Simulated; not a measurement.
# W2Cu2O8, a composed functional: a self-consistent calculation at fixed positions

Program: an electronic-structure code (development build), plane waves with its own PAW datasets. The cell matches entry 4000807 of the Crystallography Open Database, at 0.977 times its volume per atom.

## Input

Lengths are in Å, energies in eV and positions fractional. Keys for the starting density, mixing and convergence are left out.

```yaml
crystal:
  lattice:
    - [4.5072775, 0.0, 0.0]
    - [0.01513342, 5.41923212, 0.0]
    - [0.27586483, -0.04389187, 4.93402995]
  atoms:
    - { symbol: W, position: [0.0, 0.1867, 0.25] }
    - { symbol: W, position: [0.0, 0.8133, 0.75] }
    - { symbol: Cu, position: [0.5, 0.6701, 0.25] }
    - { symbol: Cu, position: [0.5, 0.3299, 0.75] }
    - { symbol: O, position: [0.253, 0.397, 0.3852] }
    - { symbol: O, position: [0.747, 0.397, 0.1148] }
    - { symbol: O, position: [0.747, 0.603, 0.6148] }
    - { symbol: O, position: [0.253, 0.603, 0.8852] }
    - { symbol: O, position: [0.226, 0.897, 0.4263] }
    - { symbol: O, position: [0.774, 0.897, 0.0737] }
    - { symbol: O, position: [0.774, 0.103, 0.5737] }
    - { symbol: O, position: [0.226, 0.103, 0.9263] }
kpoints:
  mp_grid: { grid: [4, 4, 4], shift: [0.0, 0.0, 0.0] }
magnetization:
  spin_polarized: false
scf:
  occupations: { method: fermi_dirac }
  lower_state_search: "off"
hamiltonian:
  pseudopotentials: { kind: paw }
  xc: { exchange: rpbe, correlation: none }
basis:
  ecutwfc: 420
```

## Result

- Free energy: -38225.3911 eV per cell, -3185.4493 eV per atom (its zero depends on the PAW datasets)
- Energy extrapolated to zero smearing: -38225.3003 eV per cell
- Valence electrons: 114
- k-points at the start of the run: 36
- Spin: not polarised

Electrons near each atom are the smooth valence density's integral over a sphere (radii in Å: W 1.40, Cu 1.40, O 0.95). The spheres may overlap, only waves up to 11 Å⁻¹ are summed, and the values aren't ionic charges.

| Atom | Electrons |
|---|---|
| W 1 | 13.82 |
| W 2 | 13.82 |
| Cu 3 | 19.19 |
| Cu 4 | 19.19 |
| O 5 | 5.86 |
| O 6 | 5.86 |
| O 7 | 5.86 |
| O 8 | 5.86 |
| O 9 | 5.85 |
| O 10 | 5.85 |
| O 11 | 5.85 |
| O 12 | 5.85 |

Long-wave Fourier components of the smooth valence density, as its integral over the cell times exp(-iG·r), in electrons:

| h k l | d, Å | Re | Im |
|---|---|---|---|
| 0 1 0 | 5.419 | -8.03 | 0.00 |
| 1 0 0 | 4.500 | -10.4 | 0.00 |
| 0 1 -1 | 3.665 | -8.90 | 0.00 |
| 0 1 1 | 3.632 | 8.94 | 0.00 |
| 1 1 0 | 3.468 | 23.6 | 0.00 |
| 1 -1 0 | 3.457 | 23.5 | 0.00 |
| 1 -1 1 | 2.898 | 38.1 | 0.00 |
| 1 1 1 | 2.888 | -38.0 | 0.00 |
| 1 1 -1 | 2.788 | 34.4 | 0.00 |
| 1 -1 -1 | 2.768 | -34.2 | 0.00 |
| 0 2 0 | 2.709 | -14.6 | 0.00 |
| 0 0 2 | 2.467 | -26.1 | 0.00 |
| 0 2 -1 | 2.384 | 13.3 | 0.00 |
| 0 2 1 | 2.366 | -13.3 | 0.00 |

This state isn't known to be the ground state.
